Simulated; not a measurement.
# Li3TbBi2, a composed functional: a self-consistent calculation at fixed positions

Program: an electronic-structure code (development build), plane waves with its own PAW datasets. The cell is strained, with displaced atoms. It was generated, and needn't be a real material.

## Input

Lengths are in Å, energies in eV and positions fractional. Keys for the starting density, mixing and convergence are left out.

```yaml
crystal:
  lattice:
    - [4.593624, -0.010618, 0.043965]
    - [-2.306007, 3.896203, 0.072125]
    - [0.069604, 0.172037, 7.12564]
  atoms:
    - { symbol: Li, position: [0.334595, 0.662271, 0.619547] }
    - { symbol: Li, position: [0.673337, 0.352233, 0.384643] }
    - { symbol: Li, position: [0.979052, 0.963417, 0.541407] }
    - { symbol: Tb, position: [0.01946, 0.007702, 0.001365] }
    - { symbol: Bi, position: [0.404774, 0.731842, 0.255788] }
    - { symbol: Bi, position: [0.671131, 0.359886, 0.7118] }
kpoints:
  mp_grid: { grid: [5, 5, 3], shift: [0.5, 0.5, 0.0] }
magnetization:
  spin_polarized: false
scf:
  occupations: { method: gaussian, width: 0.0201 }
  lower_state_search: "off"
hamiltonian:
  pseudopotentials: { kind: paw }
  xc: { exchange: rpw86, correlation: pbe }
basis:
  ecutwfc: 420
```

## Result

- Free energy: -35588.4078 eV per cell, -5931.4013 eV per atom (its zero depends on the PAW datasets)
- Energy extrapolated to zero smearing: -35588.4073 eV per cell
- Valence electrons: 58
- k-points at the start of the run: 38
- Spin: not polarised

Electrons near each atom are the smooth valence density's integral over a sphere (radii in Å: Li 1.40, Tb 1.40, Bi 1.40). The spheres may overlap, only waves up to 11 Å⁻¹ are summed, and the values aren't ionic charges.

| Atom | Electrons |
|---|---|
| Li 1 | 3.03 |
| Li 2 | 3.15 |
| Li 3 | 2.79 |
| Tb 4 | 16.80 |
| Bi 5 | 13.09 |
| Bi 6 | 13.15 |

Long-wave Fourier components of the smooth valence density, as its integral over the cell times exp(-iG·r), in electrons:

| h k l | d, Å | Re | Im |
|---|---|---|---|
| 0 0 1 | 7.118 | 6.87 | 0.21 |
| 1 -1 0 | 3.964 | 5.38 | -1.73 |
| 1 0 0 | 3.945 | 0.43 | 1.92 |
| 0 1 0 | 3.887 | 5.76 | 2.18 |
| 0 0 2 | 3.559 | -2.49 | -4.93 |
| 1 0 1 | 3.513 | 2.84 | 0.05 |
| 0 1 1 | 3.483 | 27.8 | -3.96 |
| 1 -1 -1 | 3.475 | -0.82 | -0.22 |
| 1 -1 1 | 3.452 | 27.1 | 2.29 |
| 1 0 -1 | 3.392 | 23.8 | -7.16 |
| 0 1 -1 | 3.345 | 0.61 | 4.23 |
| 1 0 2 | 2.699 | 20.7 | -2.38 |
| 0 1 2 | 2.691 | 16.7 | -1.53 |
| 1 -1 -2 | 2.659 | 17.6 | -1.40 |

A later search on this cell and these settings reached a state 1.6 meV per atom lower, so the state above isn't the ground state.
